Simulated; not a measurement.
# YSi2Os2, PBE: a self-consistent calculation at fixed positions

Program: an electronic-structure code (development build), plane waves with its own PAW datasets. The cell is a known structure type with other elements put in, at an estimated volume. It was generated, and needn't be a real material.

## Input

Lengths are in Å, energies in eV and positions fractional. Keys for the starting density, mixing and convergence are left out.

```yaml
crystal:
  lattice:
    - [0.0, 4.09775958, 0.0]
    - [4.09775958, 0.0, 0.0]
    - [2.04887928, 2.04887928, -5.04214497]
  atoms:
    - { symbol: "Y", position: [0.0, 0.0, 0.0] }
    - { symbol: Si, position: [0.375, 0.375, 0.25] }
    - { symbol: Si, position: [0.625, 0.625, 0.75] }
    - { symbol: Os, position: [0.75, 0.25, 0.5] }
    - { symbol: Os, position: [0.25, 0.75, 0.5] }
kpoints:
  mp_grid: { grid: [5, 5, 4], shift: [0.5, 0.5, 0.5] }
magnetization:
  spin_polarized: false
scf:
  occupations: { method: fermi_dirac }
hamiltonian:
  pseudopotentials: { kind: paw }
  xc: pbe
basis:
  ecutwfc: 420
```

## Result

- Free energy: -27892.9331 eV per cell, -5578.5866 eV per atom (its zero depends on the PAW datasets)
- Energy extrapolated to zero smearing: -27892.8861 eV per cell
- Valence electrons: 51
- k-points at the start of the run: 30
- Spin: not polarised

Electrons near each atom are the smooth valence density's integral over a sphere (radii in Å: Y 1.40, Si 1.40, Os 1.40). The spheres may overlap, only waves up to 11 Å⁻¹ are summed, and the values aren't ionic charges.

| Atom | Electrons |
|---|---|
| Y 1 | 8.85 |
| Si 2 | 4.06 |
| Si 3 | 4.06 |
| Os 4 | 15.12 |
| Os 5 | 15.12 |

Long-wave Fourier components of the smooth valence density, as its integral over the cell times exp(-iG·r), in electrons:

| h k l | d, Å | Re | Im |
|---|---|---|---|
| 0 0 1 | 5.042 | -17.9 | 0.00 |
| 0 1 0 | 3.796 | 4.06 | 0.00 |
| 0 1 1 | 3.796 | 4.06 | 0.00 |
| 1 0 0 | 3.796 | 4.06 | 0.00 |
| 1 0 1 | 3.796 | 4.06 | 0.00 |
| 1 -1 0 | 2.898 | -10.6 | 0.00 |
| 1 1 1 | 2.898 | -10.6 | 0.00 |
| 0 1 2 | 2.599 | 5.31 | 0.00 |
| 0 1 -1 | 2.599 | 5.31 | 0.00 |
| 1 0 2 | 2.599 | 5.31 | 0.00 |
| 1 0 -1 | 2.599 | 5.31 | 0.00 |
| 0 0 2 | 2.521 | 17.6 | 0.00 |
| 1 1 0 | 2.512 | 18.8 | 0.00 |
| 1 1 2 | 2.512 | 18.8 | 0.00 |

This state isn't known to be the ground state.
